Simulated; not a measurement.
# Ba2S6Ti2, a composed functional: a self-consistent calculation at fixed positions

Program: an electronic-structure code (development build), plane waves with its own PAW datasets. The cell is disordered. It was generated, and needn't be a real material.

## Input

Lengths are in Å, energies in eV and positions fractional. Keys for the starting density, mixing and convergence are left out.

```yaml
crystal:
  lattice:
    - [5.78397, -0.599139, 0.421318]
    - [0.04367, 6.587811, 0.903632]
    - [0.124636, 0.116745, 6.481813]
  atoms:
    - { symbol: Ba, position: [0.783792, 0.776854, 0.35794] }
    - { symbol: Ba, position: [0.583302, 0.228587, 0.573376] }
    - { symbol: S, position: [0.881996, 0.220627, 0.114121] }
    - { symbol: S, position: [0.185543, 0.352059, 0.303927] }
    - { symbol: S, position: [0.037973, 0.573368, 0.024209] }
    - { symbol: S, position: [0.091651, 0.439169, 0.647313] }
    - { symbol: S, position: [0.407492, 0.525035, 0.861231] }
    - { symbol: S, position: [0.266369, 0.788466, 0.523956] }
    - { symbol: Ti, position: [0.413536, 0.081029, 0.100848] }
    - { symbol: Ti, position: [0.040861, 0.009487, 0.795958] }
kpoints:
  mp_grid: { grid: [3, 3, 3], shift: [0.5, 0.0, 0.0] }
magnetization:
  spin_polarized: false
scf:
  occupations: { method: fermi_dirac }
  lower_state_search: "off"
hamiltonian:
  pseudopotentials: { kind: paw }
  xc:
    exchange: { pbe: { weight: 1.0, kappa: 0.617, mu: 0.1081 } }
    correlation: lyp
basis:
  ecutwfc: 420
```

## Result

- Free energy: -21864.9331 eV per cell, -2186.4933 eV per atom (its zero depends on the PAW datasets)
- Energy extrapolated to zero smearing: -21864.7476 eV per cell
- Valence electrons: 80
- k-points at the start of the run: 14
- Spin: not polarised

Electrons near each atom are the smooth valence density's integral over a sphere (radii in Å: Ba 1.40, S 1.32, Ti 1.40). The spheres may overlap, only waves up to 11 Å⁻¹ are summed, and the values aren't ionic charges.

| Atom | Electrons |
|---|---|
| Ba 1 | 7.40 |
| Ba 2 | 7.42 |
| S 3 | 5.28 |
| S 4 | 5.27 |
| S 5 | 5.25 |
| S 6 | 5.24 |
| S 7 | 5.15 |
| S 8 | 5.26 |
| Ti 9 | 10.48 |
| Ti 10 | 10.51 |

Long-wave Fourier components of the smooth valence density, as the integral over the cell of the density times exp(-iG·r), in electrons:

| h k l | d, Å | Re | Im |
|---|---|---|---|
| 0 1 0 | 6.537 | 6.99 | -8.72 |
| 0 0 1 | 6.372 | 2.28 | 1.18 |
| 1 0 0 | 5.777 | 5.99 | -9.72 |
| 0 1 1 | 4.986 | 3.98 | -5.41 |
| 1 -1 0 | 4.563 | -0.83 | -3.10 |
| 1 0 1 | 4.521 | 6.65 | 1.67 |
| 0 1 -1 | 4.232 | 4.71 | -4.93 |
| 1 1 0 | 4.127 | -3.43 | 5.88 |
| 1 0 -1 | 4.074 | -2.97 | -9.68 |
| 1 1 1 | 3.784 | -1.52 | 15.0 |
| 1 -1 -1 | 3.766 | 0.25 | -7.45 |
| 1 -1 1 | 3.656 | -0.75 | 3.16 |
| 0 2 0 | 3.268 | 4.50 | -5.42 |
| 1 1 -1 | 3.214 | -2.42 | -19.6 |

This state isn't known to be the ground state.
